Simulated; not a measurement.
# B3N6NaSr4S, r2SCAN: a self-consistent calculation at fixed positions

Program: an electronic-structure code (development build), plane waves with its own PAW datasets. The cell is a crystal's, with a point defect. It was generated, and needn't be a real material.

## Input

Lengths are in Å, energies in eV and positions fractional. Keys for the starting density, mixing and convergence are left out.

```yaml
crystal:
  lattice:
    - [-3.911589, 3.959822, 3.906261]
    - [3.995174, -4.022225, 4.052249]
    - [3.84043, 3.951066, -3.968664]
  atoms:
    - { symbol: B, position: [0.994276, 0.497262, 0.50208] }
    - { symbol: B, position: [0.496935, 0.992803, 0.499253] }
    - { symbol: B, position: [0.505144, 0.500462, 0.006788] }
    - { symbol: "N", position: [0.99134, 0.319811, 0.310069] }
    - { symbol: "N", position: [0.333951, 0.002685, 0.330367] }
    - { symbol: "N", position: [0.996786, 0.6766, 0.680558] }
    - { symbol: "N", position: [0.675371, 0.000509, 0.678699] }
    - { symbol: "N", position: [0.333833, 0.326059, 0.998049] }
    - { symbol: "N", position: [0.678664, 0.678031, 0.001469] }
    - { symbol: Na, position: [0.002479, 0.002163, 0.998248] }
    - { symbol: Sr, position: [0.490265, 0.497632, 0.489925] }
    - { symbol: Sr, position: [0.504846, 0.010089, 0.004001] }
    - { symbol: Sr, position: [0.008408, 0.007785, 0.500916] }
    - { symbol: Sr, position: [0.999548, 0.498945, 0.995654] }
    - { symbol: S, position: [0.798338, 0.509191, 0.321682] }
kpoints:
  mp_grid: { grid: [3, 3, 3], shift: [0.5, 0.5, 0.0] }
magnetization:
  spin_polarized: false
scf:
  occupations: { method: fermi_dirac, width: 0.1043 }
  lower_state_search: "off"
hamiltonian:
  pseudopotentials: { kind: paw }
  xc: r2scan
total_charge: -2
basis:
  ecutwfc: 500
```

## Result

- Free energy: -19386.8629 eV per cell, -1292.4575 eV per atom (its zero depends on the PAW datasets)
- Energy extrapolated to zero smearing: -19386.8314 eV per cell
- Valence electrons: 96
- k-points at the start of the run: 14
- Spin: not polarised

Electrons near each atom are the smooth valence density's integral over a sphere (radii in Å: B 1.15, N 1.02, Na 1.40, Sr 1.40, S 1.32). The spheres may overlap, only waves up to 11 Å⁻¹ are summed, and the values aren't ionic charges.

| Atom | Electrons |
|---|---|
| B 1 | 4.89 |
| B 2 | 4.24 |
| B 3 | 4.19 |
| N 4 | 5.03 |
| N 5 | 5.07 |
| N 6 | 5.11 |
| N 7 | 5.04 |
| N 8 | 5.11 |
| N 9 | 5.00 |
| Na 10 | 8.40 |
| Sr 11 | 8.14 |
| Sr 12 | 8.11 |
| Sr 13 | 8.09 |
| Sr 14 | 8.08 |
| S 15 | 6.38 |

Long-wave Fourier components of the smooth valence density, as its integral over the cell times exp(-iG·r), in electrons:

| h k l | d, Å | Re | Im |
|---|---|---|---|
| 0 1 -1 | 5.653 | 8.55 | -5.22 |
| 0 1 0 | 5.641 | 1.85 | -0.88 |
| 1 -1 0 | 5.616 | 5.39 | -5.01 |
| 1 0 0 | 5.566 | 7.74 | 4.75 |
| 1 0 -1 | 5.524 | 1.91 | -0.62 |
| 0 0 1 | 5.517 | 5.15 | -4.84 |
| 1 1 -1 | 3.978 | 4.40 | 1.66 |
| 1 -1 1 | 3.955 | -2.80 | 1.97 |
| 1 -1 -1 | 3.917 | 3.53 | 0.45 |
| 0 2 -1 | 3.287 | -7.27 | 2.75 |
| 1 -2 1 | 3.275 | -3.35 | -1.59 |
| 1 -2 0 | 3.262 | -5.43 | 2.83 |
| 1 1 0 | 3.233 | -6.92 | -2.79 |
| 1 1 -2 | 3.221 | -6.51 | 2.14 |

This state isn't known to be the ground state.
